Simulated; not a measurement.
# Mg2Ti2O6, r2SCAN: a self-consistent calculation at fixed positions

Program: an electronic-structure code (development build), plane waves with its own PAW datasets. The cell is a slab in vacuum. It was generated, and needn't be a real material.

## Input

Lengths are in Å, energies in eV and positions fractional. Keys for the starting density, mixing and convergence are left out.

```yaml
crystal:
  lattice:
    - [4.892828, 0.0, 0.0]
    - [-0.251951, -5.490035, 0.0]
    - [0.0, 0.0, 19.25736003]
  atoms:
    - { symbol: Mg, position: [0.50894, 0.747559, 0.47028986] }
    - { symbol: Mg, position: [0.995929, 0.785271, 0.55090781] }
    - { symbol: Ti, position: [0.546739, 0.240399, 0.54434355], spin: 1.0 }
    - { symbol: Ti, position: [0.036855, 0.312538, 0.46901055], spin: 1.0 }
    - { symbol: O, position: [0.351429, 0.877364, 0.55861032] }
    - { symbol: O, position: [0.813203, 0.058646, 0.49561603] }
    - { symbol: O, position: [0.323212, 0.155412, 0.44486813] }
    - { symbol: O, position: [0.108774, 0.649569, 0.44138968] }
    - { symbol: O, position: [0.728474, 0.549578, 0.50746914] }
    - { symbol: O, position: [0.175288, 0.371542, 0.55099037] }
kpoints:
  mp_grid: { grid: [4, 4, 1], shift: [0.0, 0.5, 0.0] }
magnetization:
  spin_polarized: true
scf:
  occupations: { method: fermi_dirac }
hamiltonian:
  pseudopotentials: { kind: paw }
  xc: r2scan
efield:
  axis: 3
  dipole_correction: true
basis:
  ecutwfc: 500
```

## Result

- Free energy: -12280.6042 eV per cell, -1228.0604 eV per atom (its zero depends on the PAW datasets)
- Energy extrapolated to zero smearing: -12280.6011 eV per cell
- Valence electrons: 80
- k-points at the start of the run: 8
- Spin: collinear, with every site's spin moment under 0.01 μB

Electrons near each atom are the smooth valence density's integral over a sphere (radii in Å: Mg 1.40, Ti 1.40, O 0.95). The spheres may overlap, only waves up to 11 Å⁻¹ are summed, and the values aren't ionic charges.

| Atom | Electrons |
|---|---|
| Mg 1 | 9.97 |
| Mg 2 | 9.74 |
| Ti 3 | 11.19 |
| Ti 4 | 12.86 |
| O 5 | 5.72 |
| O 6 | 5.85 |
| O 7 | 5.70 |
| O 8 | 5.66 |
| O 9 | 5.85 |
| O 10 | 5.79 |

Long-wave Fourier components of the smooth valence density, as its integral over the cell times exp(-iG·r), in electrons:

| h k l | d, Å | Re | Im |
|---|---|---|---|
| 0 0 1 | 19.257 | -76.3 | 2.09 |
| 0 0 2 | 9.629 | 66.1 | -3.74 |
| 0 0 3 | 6.419 | -51.2 | 4.61 |
| 0 1 0 | 5.490 | -1.55 | -2.15 |
| 0 1 1 | 5.280 | 1.27 | 3.72 |
| 0 1 -1 | 5.280 | 1.96 | 0.70 |
| 1 0 0 | 4.888 | 2.60 | -6.60 |
| 0 0 4 | 4.814 | 34.1 | -4.57 |
| 0 1 2 | 4.769 | -1.17 | -5.06 |
| 0 1 -2 | 4.769 | -2.37 | 0.35 |
| 1 0 1 | 4.737 | -3.39 | 4.10 |
| 1 0 -1 | 4.737 | -1.48 | 6.81 |
| 1 0 2 | 4.358 | 3.78 | 0.09 |
| 1 0 -2 | 4.358 | 0.16 | -4.67 |

This state isn't known to be the ground state.
